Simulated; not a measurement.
# In4Sm2Ge2Ni, r2SCAN: a self-consistent calculation at fixed positions

Program: an electronic-structure code (development build), plane waves with its own PAW datasets. The cell is a slab in vacuum. It was generated, and needn't be a real material.

## Input

Lengths are in Å, energies in eV and positions fractional. Keys for the starting density, mixing and convergence are left out.

```yaml
crystal:
  lattice:
    - [4.629496, 0.0, 0.0]
    - [2.375933, -10.786764, 0.0]
    - [0.0, 0.0, 21.00005393]
  atoms:
    - { symbol: In, position: [0.013832, 0.956583, 0.56724465] }
    - { symbol: In, position: [0.568703, 0.884727, 0.45584178] }
    - { symbol: In, position: [0.859684, 0.181528, 0.54688398] }
    - { symbol: In, position: [0.428343, 0.141334, 0.42986078] }
    - { symbol: Sm, position: [0.167133, 0.677084, 0.48903185] }
    - { symbol: Sm, position: [0.827126, 0.372862, 0.40476087] }
    - { symbol: Ge, position: [0.304393, 0.388605, 0.51290686] }
    - { symbol: Ge, position: [0.629296, 0.750681, 0.59523914] }
    - { symbol: Ni, position: [0.002651, 0.027492, 0.44738547] }
kpoints:
  mp_grid: { grid: [4, 2, 1], shift: [0.5, 0.5, 0.0] }
magnetization:
  spin_polarized: false
scf:
  occupations: { method: gaussian, width: 0.0113 }
hamiltonian:
  pseudopotentials: { kind: paw }
  xc: r2scan
efield:
  axis: 3
  dipole_correction: true
  amplitude: -0.04
basis:
  ecutwfc: 500
```

## Result

- Free energy: -53400.8628 eV per cell, -5933.4292 eV per atom (its zero depends on the PAW datasets)
- Energy extrapolated to zero smearing: -53400.8628 eV per cell
- Valence electrons: 130
- k-points at the start of the run: 4
- Spin: not polarised

Electrons near each atom are the smooth valence density's integral over a sphere (radii in Å: In 1.40, Sm 1.40, Ge 1.40, Ni 1.38). The spheres may overlap, only waves up to 11 Å⁻¹ are summed, and the values aren't ionic charges.

| Atom | Electrons |
|---|---|
| In 1 | 11.49 |
| In 2 | 11.46 |
| In 3 | 11.45 |
| In 4 | 11.50 |
| Sm 5 | 13.62 |
| Sm 6 | 13.64 |
| Ge 7 | 12.65 |
| Ge 8 | 12.51 |
| Ni 9 | 17.51 |

Long-wave Fourier components of the smooth valence density, as its integral over the cell times exp(-iG·r), in electrons:

| h k l | d, Å | Re | Im |
|---|---|---|---|
| 0 0 1 | 21.000 | -119 | -6.70 |
| 0 1 0 | 10.787 | 24.2 | -4.75 |
| 0 0 2 | 10.500 | 89.2 | 11.9 |
| 0 1 1 | 9.595 | -35.2 | 4.45 |
| 0 1 -1 | 9.595 | -9.64 | 4.16 |
| 0 1 2 | 7.524 | 37.0 | -1.72 |
| 0 1 -2 | 7.524 | -2.34 | -4.41 |
| 0 0 3 | 7.000 | -51.0 | -14.9 |
| 0 1 3 | 5.872 | -26.7 | -3.84 |
| 0 1 -3 | 5.872 | 8.34 | 6.36 |
| 0 2 0 | 5.393 | -1.58 | 7.00 |
| 0 0 4 | 5.250 | 15.2 | 15.5 |
| 0 2 1 | 5.224 | 2.48 | -14.1 |
| 0 2 -1 | 5.224 | -1.53 | 3.04 |

This state isn't known to be the ground state.
